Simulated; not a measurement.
# Er2Cl6, r2SCAN +U: a self-consistent calculation at fixed positions

Program: an electronic-structure code (development build), plane waves with its own PAW datasets. The cell matches entry 6000034 of the Crystallography Open Database, at 1.012 times its volume per atom.

## Input

Lengths are in Å, energies in eV and positions fractional. Keys for the starting density, mixing and convergence are left out.

```yaml
crystal:
  lattice:
    - [3.41568128, 5.8964177, 0.0]
    - [3.41568128, -5.8964177, 0.0]
    - [2.25811472, 0.0, -5.92862671]
  atoms:
    - { symbol: Er, position: [0.1662, 0.8338, 0.0], spin: 3.0 }
    - { symbol: Er, position: [0.8338, 0.1662, 0.0], spin: -3.0 }
    - { symbol: Cl, position: [0.2199, 0.2199, 0.7525], spin: 0.0 }
    - { symbol: Cl, position: [0.7801, 0.7801, 0.2475], spin: 0.0 }
    - { symbol: Cl, position: [0.4187, 0.0635, 0.2463], spin: 0.0 }
    - { symbol: Cl, position: [0.9365, 0.5813, 0.7537], spin: 0.0 }
    - { symbol: Cl, position: [0.5813, 0.9365, 0.7537], spin: 0.0 }
    - { symbol: Cl, position: [0.0635, 0.4187, 0.2463], spin: 0.0 }
kpoints:
  mp_grid: { grid: [3, 3, 3], shift: [0.0, 0.0, 0.5] }
magnetization:
  spin_polarized: true
scf:
  occupations: { method: fermi_dirac }
hamiltonian:
  pseudopotentials: { kind: paw }
  xc: r2scan
  hubbard:
    projectors: all-electron-ortho-atomic
    sites: [{ species: Er, l: f, u: 6.22, j: 0.85 }]
basis:
  ecutwfc: 500
```

## Result

- Free energy: -30723.0940 eV per cell, -3840.3868 eV per atom (its zero depends on the PAW datasets)
- Energy extrapolated to zero smearing: -30723.0940 eV per cell
- Valence electrons: 86
- k-points at the start of the run: 10
- Spin: collinear
- Total spin moment of the cell: about 0.0 μB

Electrons near each atom are the smooth valence density's integral over a sphere (radii in Å: Er 1.40, Cl 1.28). The spheres may overlap, only waves up to 11 Å⁻¹ are summed, and the values aren't ionic charges. The spin moments are the program's own, from other spheres that don't overlap.

| Atom | Electrons | Spin moment, μB |
|---|---|---|
| Er 1 | 19.72 | 3.00 |
| Er 2 | 19.72 | -3.00 |
| Cl 3 | 6.27 | 0.00 |
| Cl 4 | 6.27 | 0.00 |
| Cl 5 | 6.26 | 0.00 |
| Cl 6 | 6.26 | 0.00 |
| Cl 7 | 6.26 | 0.00 |
| Cl 8 | 6.26 | 0.00 |

Long-wave Fourier components of the smooth valence density, as its integral over the cell times exp(-iG·r), in electrons:

| h k l | d, Å | Re | Im |
|---|---|---|---|
| 0 0 1 | 5.929 | 38.7 | 0.00 |
| 1 -1 0 | 5.896 | -21.4 | 0.00 |
| 0 1 0 | 5.614 | 21.5 | 0.00 |
| 1 0 0 | 5.614 | 21.5 | 0.00 |
| 1 0 1 | 4.917 | 19.2 | 0.00 |
| 0 1 1 | 4.917 | 19.2 | 0.00 |
| 1 -1 1 | 4.181 | -16.9 | 0.00 |
| 1 -1 -1 | 4.181 | -16.9 | 0.00 |
| 0 1 -1 | 3.558 | 15.0 | 0.00 |
| 1 0 -1 | 3.558 | 15.0 | 0.00 |
| 1 1 1 | 3.352 | 31.1 | 0.00 |
| 1 -2 0 | 3.347 | -29.8 | 0.00 |
| 2 -1 0 | 3.347 | -29.8 | 0.00 |
| 1 1 0 | 3.192 | 7.46 | 0.00 |

This state isn't known to be the ground state. An open f shell has many self-consistent states, and a run often ends in a higher one.
